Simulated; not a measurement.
# WOCl4, r2SCAN: a self-consistent calculation at fixed positions

Program: an electronic-structure code (development build), plane waves with its own PAW datasets. The cell matches entry 1537407 of the Crystallography Open Database, at 1.043 times its volume per atom.

## Input

Lengths are in Å, energies in eV and positions fractional. Keys for the starting density, mixing and convergence are left out.

```yaml
crystal:
  lattice:
    - [-4.29994796, 4.29994796, 2.02574199]
    - [4.29994796, -4.29994796, 2.02574199]
    - [4.29994796, 4.29994796, -2.02574199]
  atoms:
    - { symbol: W, position: [0.0, 0.0, 0.0] }
    - { symbol: O, position: [0.545, 0.545, 0.0] }
    - { symbol: Cl, position: [0.3373, 0.1458, 0.3253] }
    - { symbol: Cl, position: [0.1458, 0.8205, 0.8085] }
    - { symbol: Cl, position: [0.8205, 0.012, 0.6747] }
    - { symbol: Cl, position: [0.012, 0.3373, 0.1915] }
kpoints:
  mp_grid: { grid: [5, 5, 3], shift: [0.5, 0.5, 0.5] }
magnetization:
  spin_polarized: false
scf:
  occupations: { method: cold, width: 0.1151 }
  lower_state_search: "off"
hamiltonian:
  pseudopotentials: { kind: paw }
  xc: r2scan
basis:
  ecutwfc: 500
```

## Result

- Free energy: -15305.3895 eV per cell, -2550.8983 eV per atom (its zero depends on the PAW datasets)
- Energy extrapolated to zero smearing: -15305.3895 eV per cell
- Valence electrons: 48
- k-points at the start of the run: 38
- Spin: not polarised

Electrons near each atom are the smooth valence density's integral over a sphere (radii in Å: W 1.40, O 0.95, Cl 1.28). The spheres may overlap, only waves up to 11 Å⁻¹ are summed, and the values aren't ionic charges.

| Atom | Electrons |
|---|---|
| W 1 | 12.58 |
| O 2 | 5.69 |
| Cl 3 | 6.22 |
| Cl 4 | 6.22 |
| Cl 5 | 6.22 |
| Cl 6 | 6.22 |

Long-wave Fourier components of the smooth valence density, as its integral over the cell times exp(-iG·r), in electrons:

| h k l | d, Å | Re | Im |
|---|---|---|---|
| 0 0 1 | 6.081 | 15.9 | 0.00 |
| 1 -1 0 | 6.081 | 15.9 | 0.00 |
| 1 -1 1 | 4.300 | 11.4 | 0.00 |
| 1 -1 -1 | 4.300 | 11.4 | 0.00 |
| 0 1 0 | 3.665 | 10.5 | -2.18 |
| 0 1 -1 | 3.665 | 10.5 | -2.18 |
| 1 0 0 | 3.665 | 10.5 | -2.18 |
| 1 0 -1 | 3.665 | 10.5 | -2.18 |
| 0 0 2 | 3.041 | 2.14 | 0.00 |
| 2 -2 0 | 3.041 | 2.14 | 0.00 |
| 0 1 1 | 2.789 | -6.85 | 6.24 |
| 0 1 -2 | 2.789 | 1.56 | 1.73 |
| 1 0 1 | 2.789 | 1.56 | 1.73 |
| 1 0 -2 | 2.789 | -6.85 | 6.24 |

This state isn't known to be the ground state.
